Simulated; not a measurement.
# AuCd, HSE06: a self-consistent calculation at fixed positions

Program: an electronic-structure code (development build), plane waves with its own PAW datasets. The cell is a known structure type with other elements put in, at an estimated volume. It was generated, and needn't be a real material.

## Input

Lengths are in Å, energies in eV and positions fractional. Keys for the starting density, mixing and convergence are left out.

```yaml
crystal:
  lattice:
    - [3.294921, 0.0, 0.0]
    - [0.0, 3.294921, 0.0]
    - [0.0, 0.0, 3.294921]
  atoms:
    - { symbol: Au, position: [0.0, 0.0, 0.0] }
    - { symbol: Cd, position: [0.5, 0.5, 0.5] }
kpoints:
  mp_grid: { grid: [4, 4, 4], shift: [0, 0, 0] }
magnetization:
  spin_polarized: false
scf:
  occupations: { method: cold, width: 0.1846 }
hamiltonian:
  pseudopotentials: { kind: paw }
  xc: hse06
basis:
  ecutwfc: 420
```

## Result

The hybrid ran on the mesh above. Its free energy and density were then corrected to a 6×6×6 mesh, by adding the change that a PBE run showed between the two meshes.

- Free energy: -21410.7236 eV per cell, -10705.3618 eV per atom (its zero depends on the PAW datasets)
- Valence electrons: 39
- k-points at the start of the run: 10
- Spin: not polarised

Electrons near each atom are the smooth valence density's integral over a sphere (radii in Å: Au 1.40, Cd 1.40). The spheres may overlap, only waves up to 11 Å⁻¹ are summed, and the values aren't ionic charges.

| Atom | Electrons |
|---|---|
| Au 1 | 17.89 |
| Cd 2 | 18.83 |

Long-wave Fourier components of the smooth valence density, as its integral over the cell times exp(-iG·r), in electrons:

| h k l | d, Å | Re | Im |
|---|---|---|---|
| 0 0 1 | 3.295 | -1.60 | 0.00 |
| 0 1 0 | 3.295 | -1.60 | 0.00 |
| 1 0 0 | 3.295 | -1.60 | 0.00 |
| 0 1 1 | 2.330 | 19.8 | 0.00 |
| 0 1 -1 | 2.330 | 19.8 | 0.00 |
| 1 0 1 | 2.330 | 19.8 | 0.00 |
| 1 0 -1 | 2.330 | 19.8 | 0.00 |
| 1 1 0 | 2.330 | 19.8 | 0.00 |
| 1 -1 0 | 2.330 | 19.8 | 0.00 |
| 1 1 1 | 1.902 | -2.24 | 0.00 |
| 1 1 -1 | 1.902 | -2.24 | 0.00 |
| 1 -1 1 | 1.902 | -2.24 | 0.00 |
| 1 -1 -1 | 1.902 | -2.24 | 0.00 |
| 0 0 2 | 1.647 | 11.8 | 0.00 |

This state isn't known to be the ground state.
